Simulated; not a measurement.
# Sn2P2C6H2, r2SCAN: a self-consistent calculation at fixed positions

Program: an electronic-structure code (development build), plane waves with its own PAW datasets. The cell is a slab in vacuum. It was generated, and needn't be a real material.

## Input

Lengths are in Å, energies in eV and positions fractional. Keys for the starting density, mixing and convergence are left out.

```yaml
crystal:
  lattice:
    - [6.983709, 0.0, 0.0]
    - [-1.075502, 7.883701, 0.0]
    - [0.0, 0.0, 19.17250772]
  atoms:
    - { symbol: Sn, position: [0.33291, 0.365466, 0.46390107] }
    - { symbol: Sn, position: [0.807859, 0.111151, 0.47420272] }
    - { symbol: P, position: [0.354561, 0.773852, 0.47480314] }
    - { symbol: P, position: [0.813964, 0.509005, 0.48069724] }
    - { symbol: C, position: [0.262127, 0.607001, 0.4924966] }
    - { symbol: C, position: [0.919382, 0.375909, 0.4637984] }
    - { symbol: C, position: [0.623557, 0.209906, 0.54237843] }
    - { symbol: C, position: [0.610077, 0.497651, 0.45300867] }
    - { symbol: C, position: [0.528003, 0.846588, 0.51332831] }
    - { symbol: C, position: [0.812967, 0.577265, 0.55665685] }
    - { symbol: H, position: [0.227079, 0.878039, 0.4737139] }
    - { symbol: H, position: [0.886429, 0.649647, 0.44334315] }
kpoints:
  mp_grid: { grid: [3, 3, 1], shift: [0.5, 0.0, 0.0] }
magnetization:
  spin_polarized: false
scf:
  occupations: { method: fermi_dirac }
  lower_state_search: "off"
hamiltonian:
  pseudopotentials: { kind: paw }
  xc: r2scan
efield:
  axis: 3
  dipole_correction: true
  amplitude: -0.051
basis:
  ecutwfc: 500
```

## Result

- Free energy: -15100.9849 eV per cell, -1258.4154 eV per atom (its zero depends on the PAW datasets)
- Energy extrapolated to zero smearing: -15100.8471 eV per cell
- Valence electrons: 64
- k-points at the start of the run: 5
- Spin: not polarised

Electrons near each atom are the smooth valence density's integral over a sphere (radii in Å: Sn 1.40, P 1.39, C 1.06, H 0.66). The spheres may overlap, only waves up to 11 Å⁻¹ are summed, and the values aren't ionic charges.

| Atom | Electrons |
|---|---|
| Sn 1 | 12.31 |
| Sn 2 | 12.32 |
| P 3 | 6.97 |
| P 4 | 8.02 |
| C 5 | 4.14 |
| C 6 | 4.19 |
| C 7 | 3.19 |
| C 8 | 4.00 |
| C 9 | 3.84 |
| C 10 | 3.59 |
| H 11 | 0.84 |
| H 12 | 0.80 |

Long-wave Fourier components of the smooth valence density, as the integral over the cell of the density times exp(-iG·r), in electrons:

| h k l | d, Å | Re | Im |
|---|---|---|---|
| 0 0 1 | 19.172 | -61.5 | -6.49 |
| 0 0 2 | 9.586 | 54.5 | 12.2 |
| 0 1 0 | 7.884 | -11.9 | -10.8 |
| 0 1 1 | 7.291 | 8.28 | 12.2 |
| 0 1 -1 | 7.291 | 13.9 | 8.51 |
| 1 0 0 | 6.920 | -6.44 | 8.14 |
| 1 0 1 | 6.509 | 4.72 | -7.54 |
| 1 0 -1 | 6.509 | 7.72 | -7.74 |
| 0 0 3 | 6.391 | -44.5 | -16.6 |
| 0 1 2 | 6.089 | -3.70 | -12.6 |
| 0 1 -2 | 6.089 | -14.3 | -5.65 |
| 1 0 2 | 5.611 | -2.90 | 6.14 |
| 1 0 -2 | 5.611 | -8.27 | 6.40 |
| 1 -1 0 | 5.588 | -3.96 | 9.50 |

This state isn't known to be the ground state.
